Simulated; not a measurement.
# RuAs4, r2SCAN: a self-consistent calculation at fixed positions

Program: an electronic-structure code (development build), plane waves with its own PAW datasets. The cell is a crystal's, with a point defect. It was generated, and needn't be a real material.

## Input

Lengths are in Å, energies in eV and positions fractional. Keys for the starting density, mixing and convergence are left out.

```yaml
crystal:
  lattice:
    - [5.32507, -0.027525, 0.031555]
    - [-0.031357, 6.235242, -0.063791]
    - [0.017257, -0.030624, 3.034167]
  atoms:
    - { symbol: Ru, position: [0.997815, 0.004133, 0.967514] }
    - { symbol: As, position: [0.192914, 0.366013, 0.949858] }
    - { symbol: As, position: [0.840196, 0.648999, 0.030651] }
    - { symbol: As, position: [0.647487, 0.133605, 0.546121] }
    - { symbol: As, position: [0.320379, 0.858434, 0.520633] }
kpoints:
  mp_grid: { grid: [4, 3, 6], shift: [0.0, 0.5, 0.5] }
magnetization:
  spin_polarized: false
scf:
  occupations: { method: fermi_dirac }
  lower_state_search: "off"
hamiltonian:
  pseudopotentials: { kind: paw }
  xc: r2scan
basis:
  ecutwfc: 500
```

## Result

- Free energy: -25348.1349 eV per cell, -5069.6270 eV per atom (its zero depends on the PAW datasets)
- Energy extrapolated to zero smearing: -25348.0854 eV per cell
- Valence electrons: 76
- k-points at the start of the run: 36
- Spin: not polarised

Electrons near each atom are the smooth valence density's integral over a sphere (radii in Å: Ru 1.40, As 1.40). The spheres may overlap, only waves up to 11 Å⁻¹ are summed, and the values aren't ionic charges.

| Atom | Electrons |
|---|---|
| Ru 1 | 15.46 |
| As 2 | 13.87 |
| As 3 | 13.94 |
| As 4 | 14.07 |
| As 5 | 14.17 |

Long-wave Fourier components of the smooth valence density, as its integral over the cell times exp(-iG·r), in electrons:

| h k l | d, Å | Re | Im |
|---|---|---|---|
| 0 1 0 | 6.234 | 14.6 | 0.87 |
| 1 0 0 | 5.325 | 11.6 | -2.37 |
| 1 -1 0 | 4.069 | -1.38 | -1.84 |
| 1 1 0 | 4.029 | -3.30 | 4.21 |
| 0 2 0 | 3.117 | 2.59 | -0.26 |
| 0 0 1 | 3.034 | 9.30 | 7.40 |
| 0 1 -1 | 2.750 | -19.4 | -3.54 |
| 0 1 1 | 2.706 | -9.86 | 3.50 |
| 1 -2 0 | 2.702 | -23.4 | -0.01 |
| 1 2 0 | 2.678 | 39.6 | -0.57 |
| 2 0 0 | 2.662 | -10.7 | 0.82 |
| 1 0 1 | 2.649 | 28.6 | 0.48 |
| 1 0 -1 | 2.623 | 22.2 | 1.01 |
| 1 -1 1 | 2.458 | 27.2 | -0.35 |

This state isn't known to be the ground state.
